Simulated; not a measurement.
# O8Yb2Rh2, PBE: a self-consistent calculation at fixed positions

Program: an electronic-structure code (development build), plane waves with its own PAW datasets. The cell is a known structure type with other elements put in, then strained and with its atoms displaced. It was generated, and needn't be a real material.

## Input

Lengths are in Å, energies in eV and positions fractional. Keys for the starting density, mixing and convergence are left out.

```yaml
crystal:
  lattice:
    - [5.122421, -0.120652, -0.083147]
    - [-0.694808, 5.094098, -0.070068]
    - [-0.088993, -0.082425, 5.350131]
  atoms:
    - { symbol: O, position: [0.272722, 0.438819, 0.479385] }
    - { symbol: O, position: [0.725696, 0.085158, 0.444055] }
    - { symbol: O, position: [0.742611, 0.563359, 0.557963] }
    - { symbol: O, position: [0.262216, 0.929514, 0.536931] }
    - { symbol: Yb, position: [0.496435, 0.252943, 0.723237] }
    - { symbol: Yb, position: [0.501538, 0.738208, 0.260728] }
    - { symbol: Rh, position: [0.005286, 0.254664, 0.187163] }
    - { symbol: Rh, position: [0.011865, 0.763497, 0.814355] }
    - { symbol: O, position: [0.262641, 0.015209, 0.036399] }
    - { symbol: O, position: [0.75003, 0.513983, 0.070063] }
    - { symbol: O, position: [0.748305, 0.986114, 0.947114] }
    - { symbol: O, position: [0.26917, 0.514409, 0.929799] }
kpoints:
  mp_grid: { grid: [4, 4, 4], shift: [0.0, 0.5, 0.0] }
magnetization:
  spin_polarized: false
scf:
  occupations: { method: fermi_dirac }
  lower_state_search: "off"
hamiltonian:
  pseudopotentials: { kind: paw }
  xc: pbe
basis:
  ecutwfc: 420
```

## Result

- Free energy: -44930.8220 eV per cell, -3744.2352 eV per atom (its zero depends on the PAW datasets)
- Energy extrapolated to zero smearing: -44930.5335 eV per cell
- Valence electrons: 130
- k-points at the start of the run: 32
- Spin: not polarised

Electrons near each atom are the smooth valence density's integral over a sphere (radii in Å: O 0.95, Yb 1.40, Rh 1.40). The spheres may overlap, only waves up to 11 Å⁻¹ are summed, and the values aren't ionic charges.

| Atom | Electrons |
|---|---|
| O 1 | 5.61 |
| O 2 | 5.58 |
| O 3 | 5.59 |
| O 4 | 5.58 |
| Yb 5 | 22.52 |
| Yb 6 | 22.36 |
| Rh 7 | 16.04 |
| Rh 8 | 16.29 |
| O 9 | 5.62 |
| O 10 | 5.60 |
| O 11 | 5.59 |
| O 12 | 5.60 |

Long-wave Fourier components of the smooth valence density, as its integral over the cell times exp(-iG·r), in electrons:

| h k l | d, Å | Re | Im |
|---|---|---|---|
| 0 0 1 | 5.346 | 5.47 | 0.86 |
| 0 1 0 | 5.074 | -1.59 | 0.42 |
| 1 0 0 | 5.056 | -16.2 | -1.70 |
| 1 -1 0 | 3.906 | 2.56 | -0.71 |
| 1 0 -1 | 3.744 | 11.8 | -0.24 |
| 0 1 -1 | 3.741 | -9.92 | 1.72 |
| 0 1 1 | 3.623 | 12.6 | 4.26 |
| 1 0 1 | 3.607 | 17.4 | 0.03 |
| 1 1 0 | 3.327 | 2.12 | -0.02 |
| 1 -1 -1 | 3.160 | -49.6 | 1.73 |
| 1 -1 1 | 3.148 | 52.5 | 2.16 |
| 1 1 -1 | 2.884 | 50.9 | -2.91 |
| 1 1 1 | 2.768 | -51.2 | -0.97 |
| 0 0 2 | 2.673 | -16.7 | -3.00 |

This state isn't known to be the ground state.
